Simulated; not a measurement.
# Pb2Ga4O8, r2SCAN: a self-consistent calculation at fixed positions

Program: an electronic-structure code (development build), plane waves with its own PAW datasets. The cell is strained, with displaced atoms. It was generated, and needn't be a real material.

## Input

Lengths are in Å, energies in eV and positions fractional. Keys for the starting density, mixing and convergence are left out.

```yaml
crystal:
  lattice:
    - [2.827742, -0.07093, 4.46389]
    - [-0.065557, 8.490287, -0.092187]
    - [-2.486518, -0.029745, 4.453]
  atoms:
    - { symbol: Pb, position: [0.055618, 0.246976, 0.968714] }
    - { symbol: Pb, position: [0.950411, 0.756742, 0.026849] }
    - { symbol: Ga, position: [0.347087, 0.054943, 0.360189] }
    - { symbol: Ga, position: [0.654651, 0.946147, 0.712362] }
    - { symbol: Ga, position: [0.657356, 0.554133, 0.717258] }
    - { symbol: Ga, position: [0.343916, 0.454816, 0.366237] }
    - { symbol: O, position: [0.375846, 0.061105, 0.992945] }
    - { symbol: O, position: [0.361813, 0.43849, 0.003931] }
    - { symbol: O, position: [0.000969, 0.996206, 0.673607] }
    - { symbol: O, position: [0.998389, 0.50203, 0.676248] }
    - { symbol: O, position: [0.629271, 0.836896, 0.364545] }
    - { symbol: O, position: [0.645464, 0.560001, 0.355397] }
    - { symbol: O, position: [0.617368, 0.749473, 0.862599] }
    - { symbol: O, position: [0.390625, 0.250365, 0.476601] }
kpoints:
  mp_grid: { grid: [4, 2, 4], shift: [0.5, 0.5, 0.0] }
magnetization:
  spin_polarized: false
scf:
  occupations: { method: cold, width: 0.0125 }
  lower_state_search: "off"
hamiltonian:
  pseudopotentials: { kind: paw }
  xc: r2scan
basis:
  ecutwfc: 500
```

## Result

- Free energy: -43552.6235 eV per cell, -3110.9017 eV per atom (its zero depends on the PAW datasets)
- Energy extrapolated to zero smearing: -43552.6235 eV per cell
- Valence electrons: 128
- k-points at the start of the run: 16
- Spin: not polarised

Electrons near each atom are the smooth valence density's integral over a sphere (radii in Å: Pb 1.40, Ga 1.40, O 0.95). The spheres may overlap, only waves up to 11 Å⁻¹ are summed, and the values aren't ionic charges.

| Atom | Electrons |
|---|---|
| Pb 1 | 11.89 |
| Pb 2 | 12.32 |
| Ga 3 | 13.08 |
| Ga 4 | 13.39 |
| Ga 5 | 13.63 |
| Ga 6 | 13.57 |
| O 7 | 5.80 |
| O 8 | 5.81 |
| O 9 | 5.80 |
| O 10 | 5.80 |
| O 11 | 5.72 |
| O 12 | 5.80 |
| O 13 | 5.86 |
| O 14 | 5.79 |

Long-wave Fourier components of the smooth valence density, as the integral over the cell of the density times exp(-iG·r), in electrons:

| h k l | d, Å | Re | Im |
|---|---|---|---|
| 0 1 0 | 8.488 | -2.00 | 3.68 |
| 1 0 0 | 4.644 | -16.2 | 0.21 |
| 0 0 1 | 4.484 | -1.26 | 9.69 |
| 1 0 1 | 4.457 | -3.03 | 10.1 |
| 0 2 0 | 4.244 | 22.3 | 0.65 |
| 1 -1 0 | 4.116 | 32.6 | -0.16 |
| 1 1 0 | 4.033 | -30.0 | -2.75 |
| 1 -1 1 | 3.982 | -11.0 | 2.42 |
| 0 1 1 | 3.967 | -6.27 | 5.00 |
| 0 1 -1 | 3.962 | 9.92 | 1.22 |
| 1 1 1 | 3.911 | 8.08 | -3.04 |
| 1 -2 0 | 3.171 | -18.6 | -4.19 |
| 1 -2 1 | 3.108 | -35.5 | 2.57 |
| 1 2 0 | 3.096 | -20.6 | -3.62 |

This state isn't known to be the ground state.
